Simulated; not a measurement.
# Lu2Si2Al, r2SCAN: a self-consistent calculation at fixed positions

Program: an electronic-structure code (development build), plane waves with its own PAW datasets. The cell is a slab in vacuum. It was generated, and needn't be a real material.

## Input

Lengths are in Å, energies in eV and positions fractional. Keys for the starting density, mixing and convergence are left out.

```yaml
crystal:
  lattice:
    - [11.736456, 0.0, 0.0]
    - [-1.007617, -5.507645, 0.0]
    - [0.0, 0.0, 11.212139]
  atoms:
    - { symbol: Lu, position: [0.520678, 0.855531, 0.093245] }
    - { symbol: Lu, position: [0.996507, 0.419382, 0.096127] }
    - { symbol: Si, position: [0.228578, 0.664138, 0.018411] }
    - { symbol: Si, position: [0.580411, 0.322897, 0.064723] }
    - { symbol: Al, position: [0.787303, 0.132231, 0.113373] }
kpoints:
  mp_grid: { grid: [2, 3, 1], shift: [0.5, 0.5, 0.0] }
magnetization:
  spin_polarized: false
scf:
  occupations: { method: fermi_dirac }
  lower_state_search: "off"
hamiltonian:
  pseudopotentials: { kind: paw }
  xc: r2scan
basis:
  ecutwfc: 500
```

## Result

- Free energy: -31295.2489 eV per cell, -6259.0498 eV per atom (its zero depends on the PAW datasets)
- Energy extrapolated to zero smearing: -31295.1139 eV per cell
- Valence electrons: 61
- k-points at the start of the run: 3
- Spin: not polarised

Electrons near each atom are the smooth valence density's integral over a sphere (radii in Å: Lu 1.40, Si 1.40, Al 1.40). The spheres may overlap, only waves up to 11 Å⁻¹ are summed, and the values aren't ionic charges.

| Atom | Electrons |
|---|---|
| Lu 1 | 22.66 |
| Lu 2 | 22.67 |
| Si 3 | 2.71 |
| Si 4 | 2.97 |
| Al 5 | 1.79 |

Long-wave Fourier components of the smooth valence density, as its integral over the cell times exp(-iG·r), in electrons:

| h k l | d, Å | Re | Im |
|---|---|---|---|
| 1 0 0 | 11.545 | -2.05 | 4.39 |
| 0 0 1 | 11.212 | 49.0 | -30.5 |
| 1 0 1 | 8.043 | 1.77 | 3.21 |
| 1 0 -1 | 8.043 | -5.79 | 2.49 |
| 2 0 0 | 5.772 | 39.6 | -7.19 |
| 0 0 2 | 5.606 | 21.2 | -45.1 |
| 0 1 0 | 5.508 | -6.96 | 4.78 |
| 1 -1 0 | 5.360 | -33.5 | 28.0 |
| 2 0 1 | 5.132 | 29.1 | -28.5 |
| 2 0 -1 | 5.132 | 35.0 | 16.4 |
| 1 0 2 | 5.043 | 3.07 | 0.64 |
| 1 0 -2 | 5.043 | -6.72 | -0.92 |
| 0 1 1 | 4.943 | -4.01 | 7.55 |
| 0 1 -1 | 4.943 | -7.59 | 1.28 |

This state isn't known to be the ground state.
